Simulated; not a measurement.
# Sm4Tl2, PBE: a self-consistent calculation at fixed positions

Program: an electronic-structure code (development build), plane waves with its own PAW datasets. The cell matches entry 1527291 of the Crystallography Open Database, at 1.048 times its volume per atom.

## Input

Lengths are in Å, energies in eV and positions fractional. Keys for the starting density, mixing and convergence are left out.

```yaml
crystal:
  lattice:
    - [5.536581, 0.0, 0.0]
    - [-2.76829, 4.794821, 0.0]
    - [0.0, 0.0, 6.897868]
  atoms:
    - { symbol: Sm, position: [0.3333, 0.6667, 0.75] }
    - { symbol: Sm, position: [0.6666, 0.3333, 0.25] }
    - { symbol: Tl, position: [0.3333, 0.6667, 0.25] }
    - { symbol: Tl, position: [0.6666, 0.3333, 0.75] }
    - { symbol: Sm, position: [0.0, 0.0, 0.0] }
    - { symbol: Sm, position: [0.0, 0.0, 0.5] }
kpoints:
  mp_grid: { grid: [4, 4, 3], shift: [0.0, 0.0, 0.5] }
magnetization:
  spin_polarized: false
scf:
  occupations: { method: fermi_dirac }
  lower_state_search: "off"
hamiltonian:
  pseudopotentials: { kind: paw }
  xc: pbe
basis:
  ecutwfc: 420
```

## Result

- Free energy: -55850.3800 eV per cell, -9308.3967 eV per atom (its zero depends on the PAW datasets)
- Energy extrapolated to zero smearing: -55848.8259 eV per cell
- Valence electrons: 90
- k-points at the start of the run: 14
- Spin: not polarised

Electrons near each atom are the smooth valence density's integral over a sphere (radii in Å: Sm 1.40, Tl 1.40). The spheres may overlap, only waves up to 11 Å⁻¹ are summed, and the values aren't ionic charges.

| Atom | Electrons |
|---|---|
| Sm 1 | 13.71 |
| Sm 2 | 13.71 |
| Tl 3 | 11.41 |
| Tl 4 | 11.41 |
| Sm 5 | 13.70 |
| Sm 6 | 13.70 |

Long-wave Fourier components of the smooth valence density, as its integral over the cell times exp(-iG·r), in electrons:

| h k l | d, Å | Re | Im |
|---|---|---|---|
| 0 1 0 | 4.795 | 2.12 | 0.00 |
| 1 0 0 | 4.795 | 2.11 | -0.01 |
| 1 -1 0 | 4.795 | 2.11 | -0.01 |
| 0 1 1 | 3.937 | -3.30 | 0.00 |
| 0 1 -1 | 3.937 | 3.30 | 0.00 |
| 1 0 1 | 3.937 | 3.30 | 0.00 |
| 1 0 -1 | 3.937 | -3.30 | 0.00 |
| 1 -1 1 | 3.937 | -3.30 | 0.00 |
| 1 -1 -1 | 3.937 | 3.30 | 0.00 |
| 0 0 2 | 3.449 | -16.0 | 0.00 |
| 0 1 2 | 2.800 | 30.5 | 0.00 |
| 0 1 -2 | 2.800 | 30.5 | 0.00 |
| 1 0 2 | 2.800 | 30.5 | 0.00 |
| 1 0 -2 | 2.800 | 30.5 | 0.00 |

This state isn't known to be the ground state.
